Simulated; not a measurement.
# CdC2Cl2, r2SCAN: a self-consistent calculation at fixed positions

Program: an electronic-structure code (development build), plane waves with its own PAW datasets. The cell is a known structure type with other elements put in, at an estimated volume. It was generated, and needn't be a real material.

## Input

Lengths are in Å, energies in eV and positions fractional. Keys for the starting density, mixing and convergence are left out.

```yaml
crystal:
  lattice:
    - [4.11598, 4.171723, 0.0]
    - [4.11598, -4.171723, 0.0]
    - [0.0, 0.0, -3.985409]
  atoms:
    - { symbol: Cd, position: [0.0, 0.0, 0.0] }
    - { symbol: C, position: [0.25, 0.75, 0.0] }
    - { symbol: C, position: [0.75, 0.25, 0.0] }
    - { symbol: Cl, position: [0.226, 0.226, 0.5] }
    - { symbol: Cl, position: [0.774, 0.774, 0.5] }
kpoints:
  mp_grid: { grid: [3, 3, 5], shift: [0.0, 0.0, 0.0] }
magnetization:
  spin_polarized: false
scf:
  occupations: { method: fermi_dirac }
  lower_state_search: "off"
hamiltonian:
  pseudopotentials: { kind: paw }
  xc: r2scan
basis:
  ecutwfc: 500
```

## Result

- Free energy: -10925.3898 eV per cell, -2185.0780 eV per atom (its zero depends on the PAW datasets)
- Energy extrapolated to zero smearing: -10925.2548 eV per cell
- Valence electrons: 42
- k-points at the start of the run: 12
- Spin: not polarised

Electrons near each atom are the smooth valence density's integral over a sphere (radii in Å: Cd 1.40, C 1.06, Cl 1.28). The spheres may overlap, only waves up to 11 Å⁻¹ are summed, and the values aren't ionic charges.

| Atom | Electrons |
|---|---|
| Cd 1 | 18.95 |
| C 2 | 3.00 |
| C 3 | 3.00 |
| Cl 4 | 6.08 |
| Cl 5 | 6.08 |

Long-wave Fourier components of the smooth valence density, as its integral over the cell times exp(-iG·r), in electrons:

| h k l | d, Å | Re | Im |
|---|---|---|---|
| 0 1 0 | 5.860 | 19.3 | 0.00 |
| 1 0 0 | 5.860 | 19.3 | 0.00 |
| 1 -1 0 | 4.172 | 20.3 | 0.00 |
| 1 1 0 | 4.116 | 12.2 | 0.00 |
| 0 0 1 | 3.985 | 11.6 | 0.00 |
| 0 1 1 | 3.296 | 12.9 | 0.00 |
| 0 1 -1 | 3.296 | 12.9 | 0.00 |
| 1 0 1 | 3.296 | 12.9 | 0.00 |
| 1 0 -1 | 3.296 | 12.9 | 0.00 |
| 0 2 0 | 2.930 | 2.94 | 0.00 |
| 2 0 0 | 2.930 | 2.94 | 0.00 |
| 1 -1 1 | 2.882 | 2.66 | 0.00 |
| 1 -1 -1 | 2.882 | 2.66 | 0.00 |
| 1 1 1 | 2.863 | 23.4 | 0.00 |

This state isn't known to be the ground state.
